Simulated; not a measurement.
# Ba2Rh2P2F2, PBEsol +U: a self-consistent calculation at fixed positions

Program: an electronic-structure code (development build), plane waves with its own PAW datasets. The cell is a known structure type with other elements put in, then strained and with its atoms displaced. It was generated, and needn't be a real material.

## Input

Lengths are in Å, energies in eV and positions fractional. Keys for the starting density, mixing and convergence are left out.

```yaml
crystal:
  lattice:
    - [4.297315, 0.053098, 0.037483]
    - [0.053098, 4.084117, 0.021773]
    - [0.085238, 0.049515, 9.570704]
  atoms:
    - { symbol: Ba, position: [0.255634, 0.243384, 0.32159] }
    - { symbol: Ba, position: [0.735227, 0.736038, 0.654008] }
    - { symbol: Rh, position: [0.244162, 0.767648, 0.004165], spin: 1, spin_axis: [-0.76123, 0.59065, 0.2677] }
    - { symbol: Rh, position: [0.746487, 0.264322, 0.99297], spin: 1, spin_axis: [0.98681, -0.12476, 0.10319] }
    - { symbol: P, position: [0.754171, 0.798686, 0.159066] }
    - { symbol: P, position: [0.243519, 0.193478, 0.869123] }
    - { symbol: F, position: [0.278103, 0.759661, 0.498583] }
    - { symbol: F, position: [0.739382, 0.227791, 0.495272] }
kpoints:
  mp_grid: { grid: [4, 5, 2], shift: [0.5, 0.5, 0.5] }
magnetization:
  noncollinear: true
  spin_orbit: false
scf:
  occupations: { method: fermi_dirac }
hamiltonian:
  pseudopotentials: { kind: paw }
  xc: pbesol
  hubbard:
    projectors: all-electron-ortho-atomic
    sites: [{ species: Rh, l: d, u_eff: 1.4 }]
basis:
  ecutwfc: 420
```

## Result

- Free energy: -27491.3068 eV per cell, -3436.4133 eV per atom (its zero depends on the PAW datasets)
- Energy extrapolated to zero smearing: -27491.2354 eV per cell
- Valence electrons: 78
- k-points at the start of the run: 40
- Spin: spinor wavefunctions, with every site's spin moment under 0.01 μB

Electrons near each atom are the smooth valence density's integral over a sphere (radii in Å: Ba 1.40, Rh 1.40, P 1.39, F 0.96). The spheres may overlap, only waves up to 11 Å⁻¹ are summed, and the values aren't ionic charges.

| Atom | Electrons |
|---|---|
| Ba 1 | 7.38 |
| Ba 2 | 7.38 |
| Rh 3 | 16.32 |
| Rh 4 | 16.20 |
| P 5 | 4.42 |
| P 6 | 4.78 |
| F 7 | 6.70 |
| F 8 | 6.70 |

Eigenvalues of the Hubbard occupation matrices (spin and orbital together):

- Rh 3 4d: 0.79 0.79 0.80 0.80 0.84 0.84 0.86 0.86 0.90 0.90
- Rh 4 4d: 0.79 0.79 0.82 0.82 0.84 0.84 0.87 0.87 0.88 0.88

Long-wave Fourier components of the smooth valence density, as its integral over the cell times exp(-iG·r), in electrons:

| h k l | d, Å | Re | Im |
|---|---|---|---|
| 0 0 1 | 9.569 | 15.4 | -1.18 |
| 0 0 2 | 4.785 | 33.0 | 0.39 |
| 1 0 0 | 4.296 | -1.86 | 0.10 |
| 0 1 0 | 4.083 | 3.20 | 0.07 |
| 1 0 1 | 3.945 | -3.10 | -1.33 |
| 1 0 -1 | 3.894 | 7.33 | -0.91 |
| 0 1 1 | 3.769 | -3.49 | -1.68 |
| 0 1 -1 | 3.742 | 3.96 | -0.35 |
| 1 0 2 | 3.224 | 7.60 | 0.56 |
| 0 0 3 | 3.190 | 14.7 | 2.69 |
| 1 0 -2 | 3.169 | -9.37 | 0.20 |
| 0 1 2 | 3.122 | 12.5 | 0.87 |
| 0 1 -2 | 3.090 | -10.1 | -0.04 |
| 1 1 0 | 2.998 | 22.0 | -2.46 |

This state isn't known to be the ground state.
